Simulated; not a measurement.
# Mg2Pb4O7, PBE: a self-consistent calculation at fixed positions

Program: an electronic-structure code (development build), plane waves with its own PAW datasets. The cell is a crystal's, with a point defect. It was generated, and needn't be a real material.

## Input

Lengths are in Å, energies in eV and positions fractional. Keys for the starting density, mixing and convergence are left out.

```yaml
crystal:
  lattice:
    - [-0.017388, 4.686794, 4.897319]
    - [4.614783, 0.014768, 4.865164]
    - [5.010609, 5.050465, -0.381059]
  atoms:
    - { symbol: Mg, position: [0.023343, 0.994088, 0.989413] }
    - { symbol: Mg, position: [0.244612, 0.241798, 0.257403] }
    - { symbol: Pb, position: [0.627772, 0.628437, 0.624442] }
    - { symbol: Pb, position: [0.122771, 0.636291, 0.620532] }
    - { symbol: Pb, position: [0.626127, 0.620248, 0.124455] }
    - { symbol: Pb, position: [0.612637, 0.128298, 0.637028] }
    - { symbol: O, position: [0.378287, 0.369552, 0.371337] }
    - { symbol: O, position: [0.37581, 0.872745, 0.878546] }
    - { symbol: O, position: [0.375416, 0.38923, 0.874345] }
    - { symbol: O, position: [0.880316, 0.377012, 0.860442] }
    - { symbol: O, position: [0.868114, 0.374526, 0.381948] }
    - { symbol: O, position: [0.877009, 0.88283, 0.864994] }
    - { symbol: O, position: [0.874522, 0.873752, 0.364091] }
kpoints:
  mp_grid: { grid: [3, 4, 3], shift: [0.0, 0.5, 0.0] }
magnetization:
  spin_polarized: false
scf:
  occupations: { method: cold, width: 0.2304 }
  lower_state_search: "off"
hamiltonian:
  pseudopotentials: { kind: paw }
  xc: pbe
basis:
  ecutwfc: 420
```

## Result

- Free energy: -55442.2133 eV per cell, -4264.7856 eV per atom (its zero depends on the PAW datasets)
- Energy extrapolated to zero smearing: -55442.2058 eV per cell
- Valence electrons: 118
- k-points at the start of the run: 18
- Spin: not polarised

Electrons near each atom are the smooth valence density's integral over a sphere (radii in Å: Mg 1.40, Pb 1.40, O 0.95). The spheres may overlap, only waves up to 11 Å⁻¹ are summed, and the values aren't ionic charges.

| Atom | Electrons |
|---|---|
| Mg 1 | 9.19 |
| Mg 2 | 8.88 |
| Pb 3 | 11.91 |
| Pb 4 | 11.90 |
| Pb 5 | 11.86 |
| Pb 6 | 11.84 |
| O 7 | 5.54 |
| O 8 | 5.59 |
| O 9 | 5.50 |
| O 10 | 5.54 |
| O 11 | 5.55 |
| O 12 | 5.55 |
| O 13 | 5.48 |

Long-wave Fourier components of the smooth valence density, as its integral over the cell times exp(-iG·r), in electrons:

| h k l | d, Å | Re | Im |
|---|---|---|---|
| 0 0 1 | 6.114 | -3.95 | 13.0 |
| 1 0 0 | 5.538 | -3.41 | 9.75 |
| 1 1 1 | 5.529 | -2.45 | -10.7 |
| 0 1 0 | 5.487 | -10.6 | 4.06 |
| 1 1 0 | 5.050 | 0.69 | 3.92 |
| 1 0 1 | 4.842 | -0.77 | -6.10 |
| 0 1 1 | 4.799 | 0.36 | 6.43 |
| 1 0 -1 | 3.626 | 9.58 | -1.01 |
| 0 1 -1 | 3.615 | 20.2 | -0.31 |
| 1 1 2 | 3.542 | 9.94 | -1.32 |
| 2 1 1 | 3.386 | 9.55 | 0.19 |
| 1 2 1 | 3.349 | 19.5 | 0.13 |
| 1 -1 0 | 3.289 | 19.3 | -2.62 |
| 1 1 -1 | 3.175 | 16.1 | -22.1 |

This state isn't known to be the ground state.
